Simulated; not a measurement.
# F4Cu4O4H4, r2SCAN +U: a self-consistent calculation at fixed positions

Program: an electronic-structure code (development build), plane waves with its own PAW datasets. The cell is strained, with displaced atoms. It was generated, and needn't be a real material.

## Input

Lengths are in Å, energies in eV and positions fractional. Keys for the starting density, mixing and convergence are left out.

```yaml
crystal:
  lattice:
    - [5.464406, -0.027539, -0.01689]
    - [-0.033123, 6.335795, 0.069599]
    - [-2.050165, 0.061279, 4.626688]
  atoms:
    - { symbol: F, position: [0.37338, 0.384096, 0.742833] }
    - { symbol: F, position: [0.131194, 0.886677, 0.262431] }
    - { symbol: F, position: [0.630013, 0.614183, 0.261835] }
    - { symbol: F, position: [0.873552, 0.117712, 0.73766] }
    - { symbol: Cu, position: [0.256997, 0.121434, 0.992321] }
    - { symbol: Cu, position: [0.238617, 0.625202, 0.003063] }
    - { symbol: Cu, position: [0.741777, 0.879559, 0.007921] }
    - { symbol: Cu, position: [0.756834, 0.376764, 0.990178] }
    - { symbol: O, position: [0.163807, 0.360809, 0.180488] }
    - { symbol: O, position: [0.344772, 0.863116, 0.825574] }
    - { symbol: O, position: [0.83894, 0.635295, 0.818382] }
    - { symbol: O, position: [0.661385, 0.134611, 0.180541] }
    - { symbol: H, position: [0.212634, 0.366029, 0.385296] }
    - { symbol: H, position: [0.291819, 0.867733, 0.615116] }
    - { symbol: H, position: [0.790134, 0.630448, 0.619332] }
    - { symbol: H, position: [0.707566, 0.131316, 0.38124] }
kpoints:
  mp_grid: { grid: [4, 3, 4], shift: [0.5, 0.0, 0.0] }
magnetization:
  spin_polarized: false
scf:
  occupations: { method: fermi_dirac, width: 0.0427 }
  lower_state_search: "off"
hamiltonian:
  pseudopotentials: { kind: paw }
  xc: r2scan
  hubbard: { projectors: atomic, sites: [{ species: Cu, l: d, u_eff: 3.52 }] }
basis:
  ecutwfc: 500
```

## Result

- Free energy: -32096.1319 eV per cell, -2006.0082 eV per atom (its zero depends on the PAW datasets)
- Energy extrapolated to zero smearing: -32096.1096 eV per cell
- Valence electrons: 132
- k-points at the start of the run: 24
- Spin: not polarised

Electrons near each atom are the smooth valence density's integral over a sphere (radii in Å: F 0.96, Cu 1.40, O 0.95, H 0.66). The spheres may overlap, only waves up to 11 Å⁻¹ are summed, and the values aren't ionic charges.

| Atom | Electrons |
|---|---|
| F 1 | 6.71 |
| F 2 | 6.71 |
| F 3 | 6.71 |
| F 4 | 6.71 |
| Cu 5 | 18.81 |
| Cu 6 | 18.84 |
| Cu 7 | 18.78 |
| Cu 8 | 18.84 |
| O 9 | 5.86 |
| O 10 | 5.86 |
| O 11 | 5.90 |
| O 12 | 5.89 |
| H 13 | 1.07 |
| H 14 | 1.01 |
| H 15 | 1.16 |
| H 16 | 1.13 |

Eigenvalues of the Hubbard occupation matrices (for one spin):

- Cu 5 3d: 0.78 0.99 0.99 1.00 1.00
- Cu 6 3d: 0.78 0.99 0.99 1.00 1.00
- Cu 7 3d: 0.79 0.99 0.99 1.00 1.00
- Cu 8 3d: 0.78 0.99 0.99 1.00 1.00

Long-wave Fourier components of the smooth valence density, as its integral over the cell times exp(-iG·r), in electrons:

| h k l | d, Å | Re | Im |
|---|---|---|---|
| 0 1 0 | 6.334 | 0.56 | -0.16 |
| 1 0 0 | 4.989 | 0.02 | 0.06 |
| 0 0 1 | 4.620 | 71.8 | 0.60 |
| 1 0 -1 | 4.401 | -0.08 | -0.33 |
| 1 -1 0 | 3.920 | 2.49 | -0.34 |
| 1 1 0 | 3.918 | 3.11 | -0.27 |
| 0 1 1 | 3.772 | 3.52 | -0.72 |
| 0 1 -1 | 3.694 | -2.62 | 0.88 |
| 1 -1 -1 | 3.651 | -6.21 | 0.38 |
| 1 1 -1 | 3.578 | -5.51 | -0.21 |
| 0 2 0 | 3.167 | 1.71 | -0.11 |
| 1 0 1 | 2.858 | 0.01 | -0.17 |
| 2 0 -1 | 2.704 | -21.6 | -1.03 |
| 1 -2 0 | 2.674 | 24.5 | 1.59 |

This state isn't known to be the ground state.
